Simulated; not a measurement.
# Ta4GaGe4Ni2, a composed functional: a self-consistent calculation at fixed positions

Program: an electronic-structure code (development build), plane waves with its own PAW datasets. The cell is a known structure type with other elements put in, at an estimated volume. It was generated, and needn't be a real material.

## Input

Lengths are in Å, energies in eV and positions fractional. Keys for the starting density, mixing and convergence are left out.

```yaml
crystal:
  lattice:
    - [0.0, 3.893673, 0.0]
    - [7.109752, -1.946836, 0.0]
    - [2.063331, 0.0, -6.13496]
  atoms:
    - { symbol: Ta, position: [0.40878, 0.81756, 0.38929] }
    - { symbol: Ta, position: [0.59122, 0.18244, 0.61071] }
    - { symbol: Ta, position: [0.3448, 0.6896, 0.93761] }
    - { symbol: Ta, position: [0.6552, 0.3104, 0.06239] }
    - { symbol: Ga, position: [0.0, 0.0, 0.0] }
    - { symbol: Ge, position: [0.2033, 0.4066, 0.72985] }
    - { symbol: Ge, position: [0.7967, 0.5934, 0.27015] }
    - { symbol: Ge, position: [0.06439, 0.12878, 0.33834] }
    - { symbol: Ge, position: [0.93561, 0.87122, 0.66166] }
    - { symbol: Ni, position: [0.21682, 0.43364, 0.3568] }
    - { symbol: Ni, position: [0.78318, 0.56636, 0.6432] }
kpoints:
  mp_grid: { grid: [5, 3, 3], shift: [0.0, 0.5, 0.5] }
magnetization:
  spin_polarized: false
scf:
  occupations: { method: fermi_dirac, width: 0.0612 }
  lower_state_search: "off"
hamiltonian:
  pseudopotentials: { kind: paw }
  xc: { exchange: pbe, correlation: lyp }
basis:
  ecutwfc: 420
```

## Result

- Free energy: -72321.4255 eV per cell, -6574.6750 eV per atom (its zero depends on the PAW datasets)
- Energy extrapolated to zero smearing: -72321.3783 eV per cell
- Valence electrons: 157
- k-points at the start of the run: 23
- Spin: not polarised

Electrons near each atom are the smooth valence density's integral over a sphere (radii in Å: Ta 1.40, Ga 1.40, Ge 1.40, Ni 1.38). The spheres may overlap, only waves up to 11 Å⁻¹ are summed, and the values aren't ionic charges.

| Atom | Electrons |
|---|---|
| Ta 1 | 11.15 |
| Ta 2 | 11.15 |
| Ta 3 | 11.12 |
| Ta 4 | 11.12 |
| Ga 5 | 12.08 |
| Ge 6 | 13.58 |
| Ge 7 | 13.58 |
| Ge 8 | 13.68 |
| Ge 9 | 13.68 |
| Ni 10 | 18.39 |
| Ni 11 | 18.39 |

Long-wave Fourier components of the smooth valence density, as its integral over the cell times exp(-iG·r), in electrons:

| h k l | d, Å | Re | Im |
|---|---|---|---|
| 0 1 0 | 6.739 | -21.8 | 0.00 |
| 0 0 1 | 6.135 | -22.1 | 0.00 |
| 0 1 1 | 5.491 | 2.81 | 0.00 |
| 0 1 -1 | 3.953 | 17.9 | 0.00 |
| 1 0 0 | 3.741 | 19.5 | 0.00 |
| 1 -1 0 | 3.741 | 19.5 | 0.00 |
| 0 2 1 | 3.454 | -13.9 | 0.00 |
| 0 2 0 | 3.369 | 15.4 | 0.00 |
| 1 0 1 | 3.327 | -12.7 | 0.00 |
| 1 -1 -1 | 3.327 | -12.7 | 0.00 |
| 0 1 2 | 3.203 | 22.2 | 0.00 |
| 1 0 -1 | 3.075 | 6.61 | 0.00 |
| 1 -1 1 | 3.075 | 6.62 | 0.00 |
| 0 0 2 | 3.067 | -12.9 | 0.00 |

This state isn't known to be the ground state.
